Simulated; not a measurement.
# AlS2, a composed functional: a self-consistent calculation at fixed positions

Program: an electronic-structure code (development build), plane waves with its own PAW datasets. The system is an isolated atom, molecule or cluster in a periodic box.

## Input

Lengths are in Å, energies in eV and positions fractional. Keys for the starting density, mixing and convergence are left out.

```yaml
crystal:
  lattice:
    - [10.183168, 0.0, 0.0]
    - [0.0, 10.183168, 0.0]
    - [0.0, 0.0, 10.183168]
  atoms:
    - { symbol: Al, position: [0.5, 0.5, 0.5] }
    - { symbol: S, position: [0.655164442, 0.5, 0.607642309] }
    - { symbol: S, position: [0.344835558, 0.5, 0.607642309] }
kpoints:
  mp_grid: { grid: [1, 1, 1], shift: [0, 0, 0] }
magnetization:
  spin_polarized: true
scf:
  occupations: { method: fermi_dirac }
hamiltonian:
  pseudopotentials: { kind: paw }
  xc:
    exchange: pbe
    correlation: pbe
    exx: [{ coeff: 0.386, omega: 1.007 }, { coeff: 0.045 }]
basis:
  ecutwfc: 420
```

## Result

- Free energy: -2340.2645 eV per cell, -780.0882 eV per atom (its zero depends on the PAW datasets)
- Valence electrons: 15
- k-points at the start of the run: 1
- Spin: collinear
- Total spin moment of the cell: about 1.0 μB

Electrons near each atom are the smooth valence density's integral over a sphere (radii in Å: Al 1.40, S 1.32). The spheres may overlap, only waves up to 11 Å⁻¹ are summed, and the values aren't ionic charges. The spin moments are the program's own, from other spheres that don't overlap.

| Atom | Electrons | Spin moment, μB |
|---|---|---|
| Al 1 | 2.95 | -0.01 |
| S 2 | 5.28 | 0.23 |
| S 3 | 5.28 | 0.23 |

Long-wave Fourier components of the smooth valence density, as its integral over the cell times exp(-iG·r), in electrons:

| h k l | d, Å | Re | Im |
|---|---|---|---|
| 0 0 1 | 10.183 | -11.3 | 7.37 |
| 0 1 0 | 10.183 | -13.7 | 0.00 |
| 1 0 0 | 10.183 | -8.66 | 0.00 |
| 0 1 1 | 7.201 | 10.3 | -6.78 |
| 0 1 -1 | 7.201 | 10.3 | 6.78 |
| 1 0 1 | 7.201 | 6.64 | -3.95 |
| 1 0 -1 | 7.201 | 6.64 | 3.95 |
| 1 1 0 | 7.201 | 7.90 | 0.00 |
| 1 -1 0 | 7.201 | 7.90 | 0.00 |
| 1 1 1 | 5.879 | -6.06 | 3.63 |
| 1 1 -1 | 5.879 | -6.06 | -3.63 |
| 1 -1 1 | 5.879 | -6.06 | 3.63 |
| 1 -1 -1 | 5.879 | -6.06 | -3.63 |
| 0 0 2 | 5.092 | 3.69 | -9.28 |

This state isn't known to be the ground state.
